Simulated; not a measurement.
# Sn3Rh3Tm3, PBE: a self-consistent calculation at fixed positions

Program: an electronic-structure code (development build), plane waves with its own PAW datasets. The cell is a slab in vacuum. It was generated, and needn't be a real material.

## Input

Lengths are in Å, energies in eV and positions fractional. Keys for the starting density, mixing and convergence are left out.

```yaml
crystal:
  lattice:
    - [3.601226, 0.0, 0.0]
    - [-0.012665, -7.277643, 0.0]
    - [0.0, 0.0, 17.046757]
  atoms:
    - { symbol: Sn, position: [0.580914, 0.830192, 0.325697] }
    - { symbol: Sn, position: [0.523745, 0.937469, 0.035501] }
    - { symbol: Sn, position: [0.488699, 0.436972, 0.220662] }
    - { symbol: Rh, position: [0.526089, 0.091832, 0.207292] }
    - { symbol: Rh, position: [0.519502, 0.584767, 0.074531] }
    - { symbol: Tm, position: [0.010172, 0.150679, 0.330463] }
    - { symbol: Tm, position: [0.98738, 0.733752, 0.1632] }
    - { symbol: Tm, position: [0.97767, 0.280438, 0.100998] }
    - { symbol: Rh, position: [0.035084, 0.571333, 0.326167] }
kpoints:
  mp_grid: { grid: [5, 3, 1], shift: [0.0, 0.5, 0.0] }
magnetization:
  spin_polarized: false
scf:
  occupations: { method: fermi_dirac }
  lower_state_search: "off"
hamiltonian:
  pseudopotentials: { kind: paw }
  xc: pbe
basis:
  ecutwfc: 420
```

## Result

- Free energy: -76016.8676 eV per cell, -8446.3186 eV per atom (its zero depends on the PAW datasets)
- Energy extrapolated to zero smearing: -76016.2802 eV per cell
- Valence electrons: 162
- k-points at the start of the run: 8
- Spin: not polarised

Electrons near each atom are the smooth valence density's integral over a sphere (radii in Å: Sn 1.40, Rh 1.40, Tm 1.40). The spheres may overlap, only waves up to 11 Å⁻¹ are summed, and the values aren't ionic charges.

| Atom | Electrons |
|---|---|
| Sn 1 | 12.46 |
| Sn 2 | 12.22 |
| Sn 3 | 12.59 |
| Rh 4 | 16.37 |
| Rh 5 | 16.41 |
| Tm 6 | 21.00 |
| Tm 7 | 21.16 |
| Tm 8 | 21.02 |
| Rh 9 | 16.29 |

Long-wave Fourier components of the smooth valence density, as the integral over the cell of the density times exp(-iG·r), in electrons:

| h k l | d, Å | Re | Im |
|---|---|---|---|
| 0 0 1 | 17.047 | 40.3 | -120 |
| 0 0 2 | 8.523 | -36.6 | -29.3 |
| 0 1 0 | 7.278 | -2.25 | 0.41 |
| 0 1 1 | 6.693 | -7.81 | 5.60 |
| 0 1 -1 | 6.693 | -4.04 | 0.15 |
| 0 0 3 | 5.682 | 14.4 | -17.1 |
| 0 1 2 | 5.535 | 0.78 | 16.0 |
| 0 1 -2 | 5.535 | -1.83 | -8.55 |
| 0 1 3 | 4.479 | 10.4 | 7.47 |
| 0 1 -3 | 4.479 | 9.08 | -9.36 |
| 0 0 4 | 4.262 | -25.4 | -36.7 |
| 0 1 4 | 3.678 | 2.23 | 4.22 |
| 0 1 -4 | 3.678 | 15.5 | -3.68 |
| 0 2 0 | 3.639 | -11.7 | -24.0 |

This state isn't known to be the ground state. Spin polarisation was switched off, and a magnetic state may lie much lower.
